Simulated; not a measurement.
# NTlCa3, r2SCAN: a self-consistent calculation at fixed positions

Program: an electronic-structure code (development build), plane waves with its own PAW datasets. The cell is a known structure type with other elements put in, at an estimated volume. It was generated, and needn't be a real material.

## Input

Lengths are in Å, energies in eV and positions fractional. Keys for the starting density, mixing and convergence are left out.

```yaml
crystal:
  lattice:
    - [4.891821, 0.0, 0.0]
    - [0.0, 4.891821, 0.0]
    - [0.0, 0.0, 4.891821]
  atoms:
    - { symbol: "N", position: [0.5, 0.5, 0.5] }
    - { symbol: Tl, position: [0.0, 0.0, 0.0] }
    - { symbol: Ca, position: [0.0, 0.5, 0.5] }
    - { symbol: Ca, position: [0.5, 0.0, 0.5] }
    - { symbol: Ca, position: [0.5, 0.5, 0.0] }
kpoints:
  mp_grid: { grid: [4, 4, 4], shift: [0.0, 0.0, 0.0] }
magnetization:
  spin_polarized: false
scf:
  occupations: { method: tetrahedron }
  lower_state_search: "off"
hamiltonian:
  pseudopotentials: { kind: paw }
  xc: r2scan
basis:
  ecutwfc: 500
```

## Result

- Free energy: -17312.2820 eV per cell, -3462.4564 eV per atom (its zero depends on the PAW datasets)
- Valence electrons: 48
- k-points at the start of the run: 10
- Spin: not polarised

Electrons near each atom are the smooth valence density's integral over a sphere (radii in Å: N 1.02, Tl 1.40, Ca 1.40). The spheres may overlap, only waves up to 11 Å⁻¹ are summed, and the values aren't ionic charges.

| Atom | Electrons |
|---|---|
| N 1 | 4.77 |
| Tl 2 | 11.38 |
| Ca 3 | 8.51 |
| Ca 4 | 8.51 |
| Ca 5 | 8.51 |

Long-wave Fourier components of the smooth valence density, as its integral over the cell times exp(-iG·r), in electrons:

| h k l | d, Å | Re | Im |
|---|---|---|---|
| 0 0 1 | 4.892 | -2.16 | 0.00 |
| 0 1 0 | 4.892 | -2.16 | 0.00 |
| 1 0 0 | 4.892 | -2.16 | 0.00 |
| 0 1 1 | 3.459 | 5.74 | 0.00 |
| 0 1 -1 | 3.459 | 5.74 | 0.00 |
| 1 0 1 | 3.459 | 5.74 | 0.00 |
| 1 0 -1 | 3.459 | 5.74 | 0.00 |
| 1 1 0 | 3.459 | 5.74 | 0.00 |
| 1 -1 0 | 3.459 | 5.74 | 0.00 |
| 1 1 1 | 2.824 | 19.0 | 0.00 |
| 1 1 -1 | 2.824 | 19.0 | 0.00 |
| 1 -1 1 | 2.824 | 19.0 | 0.00 |
| 1 -1 -1 | 2.824 | 19.0 | 0.00 |
| 0 0 2 | 2.446 | 22.2 | 0.00 |

This state isn't known to be the ground state.
